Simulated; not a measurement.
# BrFe2Sb2, BLYP: a self-consistent calculation at fixed positions

Program: an electronic-structure code (development build), plane waves with its own PAW datasets. The cell is a known structure type with other elements put in, at an estimated volume. It was generated, and needn't be a real material.

## Input

Lengths are in Å, energies in eV and positions fractional. Keys for the starting density, mixing and convergence are left out.

```yaml
crystal:
  lattice:
    - [0.0, 3.907396, 0.0]
    - [3.907396, 0.0, 0.0]
    - [1.953698, 1.953698, -7.11632]
  atoms:
    - { symbol: Br, position: [0.0, 0.0, 0.0] }
    - { symbol: Fe, position: [0.75, 0.25, 0.5] }
    - { symbol: Fe, position: [0.25, 0.75, 0.5] }
    - { symbol: Sb, position: [0.37, 0.37, 0.26] }
    - { symbol: Sb, position: [0.63, 0.63, 0.74] }
kpoints:
  mp_grid: { grid: [5, 5, 3], shift: [0.5, 0.5, 0.5] }
magnetization:
  spin_polarized: false
scf:
  occupations: { method: fermi_dirac }
  lower_state_search: "off"
hamiltonian:
  pseudopotentials: { kind: paw }
  xc: blyp
basis:
  ecutwfc: 420
```

## Result

- Free energy: -24771.8515 eV per cell, -4954.3703 eV per atom (its zero depends on the PAW datasets)
- Energy extrapolated to zero smearing: -24771.6835 eV per cell
- Valence electrons: 69
- k-points at the start of the run: 24
- Spin: not polarised

Electrons near each atom are the smooth valence density's integral over a sphere (radii in Å: Br 1.40, Fe 1.40, Sb 1.40). The spheres may overlap, only waves up to 11 Å⁻¹ are summed, and the values aren't ionic charges.

| Atom | Electrons |
|---|---|
| Br 1 | 6.05 |
| Fe 2 | 15.70 |
| Fe 3 | 15.70 |
| Sb 4 | 13.16 |
| Sb 5 | 13.16 |

Long-wave Fourier components of the smooth valence density, as its integral over the cell times exp(-iG·r), in electrons:

| h k l | d, Å | Re | Im |
|---|---|---|---|
| 0 0 1 | 7.116 | -25.6 | 0.00 |
| 0 1 0 | 3.768 | -10.2 | 0.00 |
| 0 1 1 | 3.768 | -10.2 | 0.00 |
| 1 0 0 | 3.768 | -10.2 | 0.00 |
| 1 0 1 | 3.768 | -10.2 | 0.00 |
| 0 0 2 | 3.558 | 8.84 | 0.00 |
| 0 1 2 | 3.016 | 16.7 | 0.00 |
| 0 1 -1 | 3.016 | 16.7 | 0.00 |
| 1 0 2 | 3.016 | 16.7 | 0.00 |
| 1 0 -1 | 3.016 | 16.7 | 0.00 |
| 1 1 1 | 2.763 | -2.79 | 0.00 |
| 1 -1 0 | 2.763 | -2.79 | 0.00 |
| 1 1 0 | 2.576 | 21.9 | 0.00 |
| 1 1 2 | 2.576 | 21.9 | 0.00 |

This state isn't known to be the ground state.
